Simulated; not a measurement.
# Te2Li4, PBE: a self-consistent calculation at fixed positions

Program: an electronic-structure code (development build), plane waves with its own PAW datasets. The cell is strained, with displaced atoms. It was generated, and needn't be a real material.

## Input

Lengths are in Å, energies in eV and positions fractional. Keys for the starting density, mixing and convergence are left out.

```yaml
crystal:
  lattice:
    - [-3.306478, 0.005907, 3.308607]
    - [3.302438, 0.000666, 3.304567]
    - [-0.00524, 6.596755, 0.006573]
  atoms:
    - { symbol: Te, position: [0.017606, 0.011059, 0.998017] }
    - { symbol: Te, position: [0.509139, 0.498725, 0.497719] }
    - { symbol: Li, position: [0.020912, 0.5052, 0.25722] }
    - { symbol: Li, position: [0.477221, 0.996473, 0.74452] }
    - { symbol: Li, position: [0.003291, 0.498236, 0.748054] }
    - { symbol: Li, position: [0.490928, 0.982772, 0.253245] }
kpoints:
  mp_grid: { grid: [4, 4, 3], shift: [0.5, 0.5, 0.5] }
magnetization:
  spin_polarized: false
scf:
  occupations: { method: fermi_dirac }
  lower_state_search: "off"
hamiltonian:
  pseudopotentials: { kind: paw }
  xc: pbe
basis:
  ecutwfc: 420
```

## Result

- Free energy: -14784.8788 eV per cell, -2464.1465 eV per atom (its zero depends on the PAW datasets)
- Energy extrapolated to zero smearing: -14784.8788 eV per cell
- Valence electrons: 44
- k-points at the start of the run: 24
- Spin: not polarised

Electrons near each atom are the smooth valence density's integral over a sphere (radii in Å: Te 1.40, Li 1.40). The spheres may overlap, only waves up to 11 Å⁻¹ are summed, and the values aren't ionic charges.

| Atom | Electrons |
|---|---|
| Te 1 | 14.21 |
| Te 2 | 14.22 |
| Li 3 | 2.58 |
| Li 4 | 2.59 |
| Li 5 | 2.57 |
| Li 6 | 2.58 |

Long-wave Fourier components of the smooth valence density, as the integral over the cell of the density times exp(-iG·r), in electrons:

| h k l | d, Å | Re | Im |
|---|---|---|---|
| 0 0 1 | 6.597 | -0.26 | -0.03 |
| 1 0 0 | 4.678 | -0.05 | -1.49 |
| 0 1 0 | 4.672 | -0.04 | -0.64 |
| 1 0 1 | 3.820 | 22.6 | -1.55 |
| 0 1 1 | 3.813 | 22.9 | -0.40 |
| 0 1 -1 | 3.812 | 22.4 | -1.03 |
| 1 0 -1 | 3.811 | 22.6 | -2.23 |
| 1 1 0 | 3.307 | 12.7 | -2.66 |
| 1 -1 0 | 3.304 | 12.8 | -0.98 |
| 0 0 2 | 3.298 | 12.8 | 0.63 |
| 1 1 1 | 2.958 | 0.36 | -1.26 |
| 1 -1 1 | 2.956 | 0.65 | 0.18 |
| 1 1 -1 | 2.954 | -0.24 | -1.17 |
| 1 -1 -1 | 2.953 | -0.22 | 0.21 |

This state isn't known to be the ground state.
